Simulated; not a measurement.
# W2Fe2O8, PBE +U: a self-consistent calculation at fixed positions

Program: an electronic-structure code (development build), plane waves with its own PAW datasets. The cell matches entry 1567215 of the Crystallography Open Database, at 1.028 times its volume per atom.

## Input

Lengths are in Å, energies in eV and positions fractional. Keys for the starting density, mixing and convergence are left out.

```yaml
crystal:
  lattice:
    - [4.77889795, 0.0, 0.0]
    - [0.0, 5.7943266, 0.0]
    - [-0.00704437, 0.0, 5.03801569]
  atoms:
    - { symbol: W, position: [0.0, 0.16416, 0.25], spin: 1.0 }
    - { symbol: W, position: [0.0, 0.83584, 0.75], spin: 1.0 }
    - { symbol: Fe, position: [0.5, 0.32319, 0.75], spin: 4.0 }
    - { symbol: Fe, position: [0.5, 0.67681, 0.25], spin: 4.0 }
    - { symbol: O, position: [0.2167, 0.39683, 0.5833], spin: 0.0 }
    - { symbol: O, position: [0.7833, 0.39683, 0.9167], spin: 0.0 }
    - { symbol: O, position: [0.7833, 0.60317, 0.4167], spin: 0.0 }
    - { symbol: O, position: [0.2167, 0.60317, 0.0833], spin: 0.0 }
    - { symbol: O, position: [0.2583, 0.22504, 0.09], spin: 0.0 }
    - { symbol: O, position: [0.7417, 0.22504, 0.41], spin: 0.0 }
    - { symbol: O, position: [0.7417, 0.77496, 0.91], spin: 0.0 }
    - { symbol: O, position: [0.2583, 0.77496, 0.59], spin: 0.0 }
kpoints:
  mp_grid: { grid: [4, 3, 4], shift: [0.0, 0.0, 0.5] }
magnetization:
  spin_polarized: true
scf:
  occupations: { method: gaussian, width: 0.2112 }
hamiltonian:
  pseudopotentials: { kind: paw }
  xc: pbe
  hubbard:
    projectors: all-electron-ortho-atomic
    sites:
      - { species: Fe, l: d, u_eff: 1.38 }
      - { species: W, l: d, u_eff: 3.78 }
basis:
  ecutwfc: 420
```

## Result

- Free energy: -34234.3525 eV per cell, -2852.8627 eV per atom (its zero depends on the PAW datasets)
- Energy extrapolated to zero smearing: -34234.3168 eV per cell
- Valence electrons: 108
- k-points at the start of the run: 16
- Spin: collinear
- Total spin moment of the cell: about 8.0 μB

Electrons near each atom are the smooth valence density's integral over a sphere (radii in Å: W 1.40, Fe 1.40, O 0.95). The spheres may overlap, only waves up to 11 Å⁻¹ are summed, and the values aren't ionic charges. The spin moments are the program's own, from other spheres that don't overlap.

| Atom | Electrons | Spin moment, μB |
|---|---|---|
| W 1 | 15.22 | 0.29 |
| W 2 | 15.22 | 0.29 |
| Fe 3 | 17.09 | 2.01 |
| Fe 4 | 17.09 | 2.01 |
| O 5 | 5.68 | 0.03 |
| O 6 | 5.68 | 0.03 |
| O 7 | 5.68 | 0.03 |
| O 8 | 5.68 | 0.03 |
| O 9 | 6.21 | -0.04 |
| O 10 | 6.21 | -0.04 |
| O 11 | 6.21 | -0.04 |
| O 12 | 6.21 | -0.04 |

Long-wave Fourier components of the smooth valence density, as the integral over the cell of the density times exp(-iG·r), in electrons:

| h k l | d, Å | Re | Im |
|---|---|---|---|
| 0 1 0 | 5.794 | -15.4 | 0.00 |
| 1 0 0 | 4.779 | -3.07 | 0.00 |
| 0 1 1 | 3.802 | 2.67 | 0.00 |
| 0 1 -1 | 3.802 | -2.67 | 0.00 |
| 1 1 0 | 3.687 | 16.6 | 0.00 |
| 1 -1 0 | 3.687 | 16.6 | 0.00 |
| 1 1 -1 | 2.977 | 25.0 | 0.00 |
| 1 -1 -1 | 2.977 | -25.0 | 0.00 |
| 1 1 1 | 2.974 | -36.5 | 0.00 |
| 1 -1 1 | 2.974 | 36.5 | 0.00 |
| 0 2 0 | 2.897 | -31.9 | 0.00 |
| 0 0 2 | 2.519 | -17.7 | 0.00 |
| 0 2 1 | 2.511 | -36.5 | 0.00 |
| 0 2 -1 | 2.511 | 36.5 | 0.00 |

This state isn't known to be the ground state.
